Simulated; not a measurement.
# O6TaGdBa2, PBEsol: a self-consistent calculation at fixed positions

Program: an electronic-structure code (development build), plane waves with its own PAW datasets. The cell is a known structure type with other elements put in, at an estimated volume. It was generated, and needn't be a real material.

## Input

Lengths are in Å, energies in eV and positions fractional. Keys for the starting density, mixing and convergence are left out.

```yaml
crystal:
  lattice:
    - [0.0, 5.94746127, 0.0]
    - [5.94746127, 0.0, 0.0]
    - [2.97373063, 2.97373063, -4.21792687]
  atoms:
    - { symbol: O, position: [0.278, 0.242, 0.0] }
    - { symbol: O, position: [0.242, 0.722, 0.0] }
    - { symbol: O, position: [0.722, 0.758, 0.0] }
    - { symbol: O, position: [0.758, 0.278, 0.0] }
    - { symbol: Ta, position: [0.5, 0.5, 0.0] }
    - { symbol: O, position: [0.269, 0.269, 0.462] }
    - { symbol: O, position: [0.731, 0.731, 0.538] }
    - { symbol: Gd, position: [0.0, 0.0, 0.0] }
    - { symbol: Ba, position: [0.75, 0.25, 0.5] }
    - { symbol: Ba, position: [0.25, 0.75, 0.5] }
kpoints:
  mp_grid: { grid: [4, 4, 4], shift: [0.0, 0.0, 0.5] }
magnetization:
  spin_polarized: false
scf:
  occupations: { method: fermi_dirac }
  lower_state_search: "off"
hamiltonian:
  pseudopotentials: { kind: paw }
  xc: pbesol
basis:
  ecutwfc: 420
```

## Result

- Free energy: -34133.8807 eV per cell, -3413.3881 eV per atom (its zero depends on the PAW datasets)
- Energy extrapolated to zero smearing: -34133.4272 eV per cell
- Valence electrons: 87
- k-points at the start of the run: 12
- Spin: not polarised

Electrons near each atom are the smooth valence density's integral over a sphere (radii in Å: O 0.95, Ta 1.40, Gd 1.40, Ba 1.40). The spheres may overlap, only waves up to 11 Å⁻¹ are summed, and the values aren't ionic charges.

| Atom | Electrons |
|---|---|
| O 1 | 5.70 |
| O 2 | 5.70 |
| O 3 | 5.70 |
| O 4 | 5.70 |
| Ta 5 | 11.93 |
| O 6 | 5.72 |
| O 7 | 5.72 |
| Gd 8 | 16.22 |
| Ba 9 | 7.36 |
| Ba 10 | 7.36 |

Long-wave Fourier components of the smooth valence density, as its integral over the cell times exp(-iG·r), in electrons:

| h k l | d, Å | Re | Im |
|---|---|---|---|
| 0 1 0 | 4.861 | 1.98 | 0.00 |
| 0 1 1 | 4.861 | 1.98 | 0.00 |
| 1 0 0 | 4.861 | 1.98 | 0.00 |
| 1 0 1 | 4.861 | 1.98 | 0.00 |
| 0 0 1 | 4.218 | 21.8 | 0.00 |
| 1 1 1 | 4.205 | 21.3 | 0.00 |
| 1 -1 0 | 4.205 | 21.3 | 0.00 |
| 1 1 0 | 2.978 | 14.7 | 0.00 |
| 1 -1 1 | 2.978 | 14.7 | 0.00 |
| 1 -1 -1 | 2.978 | 14.7 | 0.00 |
| 1 1 2 | 2.978 | 14.7 | 0.00 |
| 0 2 1 | 2.974 | 15.2 | 0.00 |
| 2 0 1 | 2.974 | 15.2 | 0.00 |
| 0 1 -1 | 2.542 | 5.61 | 0.00 |

This state isn't known to be the ground state.
